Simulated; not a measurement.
# CsIO3, PBE: a self-consistent calculation at fixed positions

Program: an electronic-structure code (development build), plane waves with its own PAW datasets. The cell matches entry 4002889 of the Crystallography Open Database, at 1.002 times its volume per atom.

## Input

Lengths are in Å, energies in eV and positions fractional. Keys for the starting density, mixing and convergence are left out.

```yaml
crystal:
  lattice:
    - [3.305229, 1.908277, 2.697857]
    - [-3.305229, 1.908277, 2.697857]
    - [0.0, -3.816553, 2.697857]
  atoms:
    - { symbol: Cs, position: [0.3119, 0.3119, 0.3119] }
    - { symbol: I, position: [0.8033, 0.8033, 0.8033] }
    - { symbol: O, position: [0.8117, 0.3986, 0.8117] }
    - { symbol: O, position: [0.8117, 0.8117, 0.3986] }
    - { symbol: O, position: [0.3986, 0.8117, 0.8117] }
kpoints:
  mp_grid: { grid: [4, 4, 4], shift: [0.0, 0.0, 0.0] }
magnetization:
  spin_polarized: false
scf:
  occupations: { method: gaussian, width: 0.0357 }
  lower_state_search: "off"
hamiltonian:
  pseudopotentials: { kind: paw }
  xc: pbe
basis:
  ecutwfc: 420
```

## Result

- Free energy: -14882.8412 eV per cell, -2976.5682 eV per atom (its zero depends on the PAW datasets)
- Energy extrapolated to zero smearing: -14882.8412 eV per cell
- Valence electrons: 44
- k-points at the start of the run: 13
- Spin: not polarised

Electrons near each atom are the smooth valence density's integral over a sphere (radii in Å: Cs 1.40, I 1.40, O 0.95). The spheres may overlap, only waves up to 11 Å⁻¹ are summed, and the values aren't ionic charges.

| Atom | Electrons |
|---|---|
| Cs 1 | 6.71 |
| I 2 | 15.55 |
| O 3 | 5.63 |
| O 4 | 5.63 |
| O 5 | 5.63 |

Long-wave Fourier components of the smooth valence density, as the integral over the cell of the density times exp(-iG·r), in electrons:

| h k l | d, Å | Re | Im |
|---|---|---|---|
| 0 0 1 | 4.674 | 1.88 | 13.9 |
| 0 1 0 | 4.674 | 1.88 | 13.9 |
| 1 0 0 | 4.674 | 1.88 | 13.9 |
| 0 1 -1 | 3.305 | 10.8 | 0.00 |
| 1 0 -1 | 3.305 | 10.8 | 0.00 |
| 1 -1 0 | 3.305 | 10.8 | 0.00 |
| 0 1 1 | 3.304 | -11.9 | 3.16 |
| 1 0 1 | 3.304 | -11.9 | 3.16 |
| 1 1 0 | 3.304 | -11.9 | 3.16 |
| 1 1 -1 | 2.699 | -3.92 | -2.64 |
| 1 -1 1 | 2.699 | -3.92 | -2.64 |
| 1 -1 -1 | 2.699 | -3.92 | 2.64 |
| 1 1 1 | 2.698 | 6.88 | -5.63 |
| 0 0 2 | 2.337 | -11.1 | 14.5 |

This state isn't known to be the ground state.
